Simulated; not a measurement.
# LaIr3B2, a composed functional: a self-consistent calculation at fixed positions

Program: an electronic-structure code (development build), plane waves with its own PAW datasets. The cell is strained, with displaced atoms. It was generated, and needn't be a real material.

## Input

Lengths are in Å, energies in eV and positions fractional. Keys for the starting density, mixing and convergence are left out.

```yaml
crystal:
  lattice:
    - [5.527042, 0.020102, -0.046055]
    - [-2.746112, 4.884753, 0.071986]
    - [-0.02589, 0.03178, 3.180523]
  atoms:
    - { symbol: La, position: [0.007558, 0.001817, 0.986489] }
    - { symbol: Ir, position: [0.494646, 0.003103, 0.479036] }
    - { symbol: Ir, position: [0.503719, 0.496391, 0.508445] }
    - { symbol: Ir, position: [0.001575, 0.503437, 0.508288] }
    - { symbol: B, position: [0.335659, 0.672741, 0.016083] }
    - { symbol: B, position: [0.670444, 0.3486, 0.009989] }
kpoints:
  mp_grid: { grid: [4, 4, 6], shift: [0.0, 0.5, 0.0] }
magnetization:
  spin_polarized: false
scf:
  occupations: { method: gaussian, width: 0.1802 }
  lower_state_search: "off"
hamiltonian:
  pseudopotentials: { kind: paw }
  xc:
    exchange: { pbe: { weight: 1.0, kappa: 0.927, mu: 0.1277 } }
    correlation: pbesol
basis:
  ecutwfc: 420
```

## Result

- Free energy: -41897.9760 eV per cell, -6982.9960 eV per atom (its zero depends on the PAW datasets)
- Energy extrapolated to zero smearing: -41897.9519 eV per cell
- Valence electrons: 68
- k-points at the start of the run: 48
- Spin: not polarised

Electrons near each atom are the smooth valence density's integral over a sphere (radii in Å: La 1.40, Ir 1.40, B 1.15). The spheres may overlap, only waves up to 11 Å⁻¹ are summed, and the values aren't ionic charges.

| Atom | Electrons |
|---|---|
| La 1 | 8.33 |
| Ir 2 | 16.16 |
| Ir 3 | 16.25 |
| Ir 4 | 16.21 |
| B 5 | 2.96 |
| B 6 | 3.05 |

Long-wave Fourier components of the smooth valence density, as its integral over the cell times exp(-iG·r), in electrons:

| h k l | d, Å | Re | Im |
|---|---|---|---|
| 0 1 0 | 4.894 | -8.79 | -0.21 |
| 1 0 0 | 4.828 | -8.64 | -0.58 |
| 1 -1 0 | 4.797 | -8.55 | -1.89 |
| 0 0 1 | 3.180 | -24.0 | -0.16 |
| 1 1 0 | 2.819 | -3.61 | -0.28 |
| 1 -2 0 | 2.800 | -3.59 | 0.48 |
| 2 -1 0 | 2.763 | -3.64 | 1.20 |
| 0 1 1 | 2.691 | 11.0 | -1.52 |
| 1 -1 -1 | 2.680 | 10.9 | -0.75 |
| 1 0 -1 | 2.661 | 10.8 | -1.47 |
| 1 0 1 | 2.650 | 10.6 | 1.57 |
| 0 1 -1 | 2.642 | 10.7 | 1.91 |
| 1 -1 1 | 2.621 | 10.5 | 2.30 |
| 0 2 0 | 2.447 | 25.2 | -0.21 |

This state isn't known to be the ground state.
